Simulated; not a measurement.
# H2Cl2Y2, PBE: a self-consistent calculation at fixed positions

Program: an electronic-structure code (development build), plane waves with its own PAW datasets. The cell is a known structure type with other elements put in, then strained and with its atoms displaced. It was generated, and needn't be a real material.

## Input

Lengths are in Å, energies in eV and positions fractional. Keys for the starting density, mixing and convergence are left out.

```yaml
crystal:
  lattice:
    - [1.949397, 3.311891, -0.039797]
    - [-1.790854, 3.220357, -0.026883]
    - [-1.875293, 0.948764, 9.436631]
  atoms:
    - { symbol: H, position: [0.219203, 0.578076, 0.622497] }
    - { symbol: H, position: [0.848769, 0.411497, 0.39778] }
    - { symbol: Cl, position: [0.420118, 0.17351, 0.177099] }
    - { symbol: Cl, position: [0.619333, 0.792882, 0.827714] }
    - { symbol: "Y", position: [0.0702, 0.806918, 0.3693] }
    - { symbol: "Y", position: [0.792854, 0.262698, 0.66961] }
kpoints:
  mp_grid: { grid: [6, 6, 2], shift: [0.0, 0.0, 0.5] }
magnetization:
  spin_polarized: false
scf:
  occupations: { method: fermi_dirac }
  lower_state_search: "off"
hamiltonian:
  pseudopotentials: { kind: paw }
  xc: pbe
basis:
  ecutwfc: 420
```

## Result

- Free energy: -9895.5184 eV per cell, -1649.2531 eV per atom (its zero depends on the PAW datasets)
- Energy extrapolated to zero smearing: -9895.5085 eV per cell
- Valence electrons: 38
- k-points at the start of the run: 36
- Spin: not polarised

Electrons near each atom are the smooth valence density's integral over a sphere (radii in Å: H 0.66, Cl 1.28, Y 1.40). The spheres may overlap, only waves up to 11 Å⁻¹ are summed, and the values aren't ionic charges.

| Atom | Electrons |
|---|---|
| H 1 | 0.71 |
| H 2 | 0.71 |
| Cl 3 | 6.23 |
| Cl 4 | 6.35 |
| Y 5 | 8.91 |
| Y 6 | 9.05 |

Long-wave Fourier components of the smooth valence density, as its integral over the cell times exp(-iG·r), in electrons:

| h k l | d, Å | Re | Im |
|---|---|---|---|
| 0 0 1 | 9.440 | -7.19 | 1.40 |
| 0 0 2 | 4.720 | -10.4 | 1.19 |
| 1 0 0 | 3.285 | 0.88 | 3.79 |
| 1 1 0 | 3.249 | 2.93 | 2.11 |
| 1 0 -1 | 3.237 | 2.20 | 1.53 |
| 1 1 1 | 3.166 | -1.05 | 0.20 |
| 0 1 1 | 3.155 | 2.95 | -3.09 |
| 0 0 3 | 3.147 | 3.24 | -3.64 |
| 0 1 0 | 3.103 | 2.89 | -0.10 |
| 1 1 -1 | 2.986 | -14.2 | -3.24 |
| 1 0 1 | 2.983 | -15.5 | -2.41 |
| 0 1 2 | 2.893 | -14.7 | 3.84 |
| 1 0 -2 | 2.879 | 0.39 | -6.63 |
| 1 1 2 | 2.803 | -0.22 | -0.51 |

This state isn't known to be the ground state.
